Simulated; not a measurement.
# Cr2Cl4, r2SCAN: a self-consistent calculation at fixed positions

Program: an electronic-structure code (development build), plane waves with its own PAW datasets. The cell is a known structure type with other elements put in, at an estimated volume. It was generated, and needn't be a real material.

## Input

Lengths are in Å, energies in eV and positions fractional. Keys for the starting density, mixing and convergence are left out.

```yaml
crystal:
  lattice:
    - [6.05201926, 0.0, 0.0]
    - [0.0, 6.05201926, 0.0]
    - [0.0, 0.0, 3.97830501]
  atoms:
    - { symbol: Cr, position: [0.0, 0.0, 0.0], spin: 3.0 }
    - { symbol: Cr, position: [0.5, 0.5, 0.5], spin: 3.0 }
    - { symbol: Cl, position: [0.304, 0.304, 0.0] }
    - { symbol: Cl, position: [0.696, 0.696, 0.0] }
    - { symbol: Cl, position: [0.804, 0.196, 0.5] }
    - { symbol: Cl, position: [0.196, 0.804, 0.5] }
kpoints:
  mp_grid: { grid: [3, 3, 5], shift: [0.0, 0.0, 0.5] }
magnetization:
  spin_polarized: true
scf:
  occupations: { method: fermi_dirac }
hamiltonian:
  pseudopotentials: { kind: paw }
  xc: r2scan
basis:
  ecutwfc: 500
```

## Result

- Free energy: -11107.2975 eV per cell, -1851.2163 eV per atom (its zero depends on the PAW datasets)
- Energy extrapolated to zero smearing: -11107.2467 eV per cell
- Valence electrons: 56
- k-points at the start of the run: 9
- Spin: collinear
- Total spin moment of the cell: about 8.0 μB

Electrons near each atom are the smooth valence density's integral over a sphere (radii in Å: Cr 1.40, Cl 1.28). The spheres may overlap, only waves up to 11 Å⁻¹ are summed, and the values aren't ionic charges. The spin moments are the program's own, from other spheres that don't overlap.

| Atom | Electrons | Spin moment, μB |
|---|---|---|
| Cr 1 | 12.74 | 3.67 |
| Cr 2 | 12.74 | 3.67 |
| Cl 3 | 6.23 | -0.03 |
| Cl 4 | 6.23 | -0.03 |
| Cl 5 | 6.23 | -0.03 |
| Cl 6 | 6.23 | -0.03 |

Long-wave Fourier components of the smooth valence density, as the integral over the cell of the density times exp(-iG·r), in electrons:

| h k l | d, Å | Re | Im |
|---|---|---|---|
| 1 1 0 | 4.279 | 24.2 | 0.00 |
| 1 -1 0 | 4.279 | 24.2 | 0.00 |
| 0 1 1 | 3.324 | 14.4 | 0.00 |
| 0 1 -1 | 3.324 | 14.4 | 0.00 |
| 1 0 1 | 3.324 | 14.4 | 0.00 |
| 1 0 -1 | 3.324 | 14.4 | 0.00 |
| 0 2 0 | 3.026 | 7.84 | 0.00 |
| 2 0 0 | 3.026 | 7.84 | 0.00 |
| 1 1 1 | 2.914 | -12.0 | 0.00 |
| 1 1 -1 | 2.914 | -12.0 | 0.00 |
| 1 -1 1 | 2.914 | 12.0 | 0.00 |
| 1 -1 -1 | 2.914 | 12.0 | 0.00 |
| 1 2 0 | 2.707 | 7.06 | 0.00 |
| 1 -2 0 | 2.707 | -7.06 | 0.00 |

This state isn't known to be the ground state.
